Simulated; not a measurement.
# Cu5Dy, a composed functional: a self-consistent calculation at fixed positions

Program: an electronic-structure code (development build), plane waves with its own PAW datasets. The cell is a known structure type with other elements put in, at an estimated volume. It was generated, and needn't be a real material.

## Input

Lengths are in Å, energies in eV and positions fractional. Keys for the starting density, mixing and convergence are left out.

```yaml
crystal:
  lattice:
    - [5.11851953, 0.0, 0.0]
    - [-2.55926027, 4.43277028, 0.0]
    - [0.0, 0.0, 4.17239745]
  atoms:
    - { symbol: Cu, position: [0.5, 0.0, 0.5] }
    - { symbol: Cu, position: [0.5, 0.5, 0.5] }
    - { symbol: Cu, position: [0.0, 0.5, 0.5] }
    - { symbol: Dy, position: [0.0, 0.0, 0.0] }
    - { symbol: Cu, position: [0.3333, 0.6667, 0.0] }
    - { symbol: Cu, position: [0.6666, 0.3333, 0.0] }
kpoints:
  mp_grid: { grid: [4, 4, 4], shift: [0.0, 0.0, 0.5] }
magnetization:
  spin_polarized: false
scf:
  occupations: { method: fermi_dirac }
hamiltonian:
  pseudopotentials: { kind: paw }
  xc: { exchange: r2scan, correlation: pbe }
basis:
  ecutwfc: 500
```

## Result

- Free energy: -43765.5333 eV per cell, -7294.2556 eV per atom (its zero depends on the PAW datasets)
- Energy extrapolated to zero smearing: -43765.3256 eV per cell
- Valence electrons: 115
- k-points at the start of the run: 32 (the crystal's symmetry wasn't imposed)
- Spin: not polarised

Electrons near each atom are the smooth valence density's integral over a sphere (radii in Å: Cu 1.40, Dy 1.40). The spheres may overlap, only waves up to 11 Å⁻¹ are summed, and the values aren't ionic charges.

| Atom | Electrons |
|---|---|
| Cu 1 | 18.70 |
| Cu 2 | 18.70 |
| Cu 3 | 18.70 |
| Dy 4 | 17.76 |
| Cu 5 | 18.65 |
| Cu 6 | 18.65 |

Long-wave Fourier components of the smooth valence density, as its integral over the cell times exp(-iG·r), in electrons:

| h k l | d, Å | Re | Im |
|---|---|---|---|
| 0 1 0 | 4.433 | -17.8 | 0.00 |
| 1 -1 0 | 4.433 | -17.8 | -0.01 |
| 1 0 0 | 4.433 | -17.8 | -0.01 |
| 0 0 1 | 4.172 | -1.13 | 0.00 |
| 0 1 1 | 3.038 | 12.7 | 0.00 |
| 0 1 -1 | 3.038 | 12.7 | 0.00 |
| 1 -1 1 | 3.038 | 12.7 | 0.00 |
| 1 -1 -1 | 3.038 | 12.7 | 0.00 |
| 1 0 1 | 3.038 | 12.7 | 0.00 |
| 1 0 -1 | 3.038 | 12.7 | 0.00 |
| 1 -2 0 | 2.559 | 24.5 | 0.01 |
| 1 1 0 | 2.559 | 24.5 | 0.01 |
| 2 -1 0 | 2.559 | 24.5 | 0.02 |
| 0 2 0 | 2.216 | 34.3 | 0.00 |

This state isn't known to be the ground state.
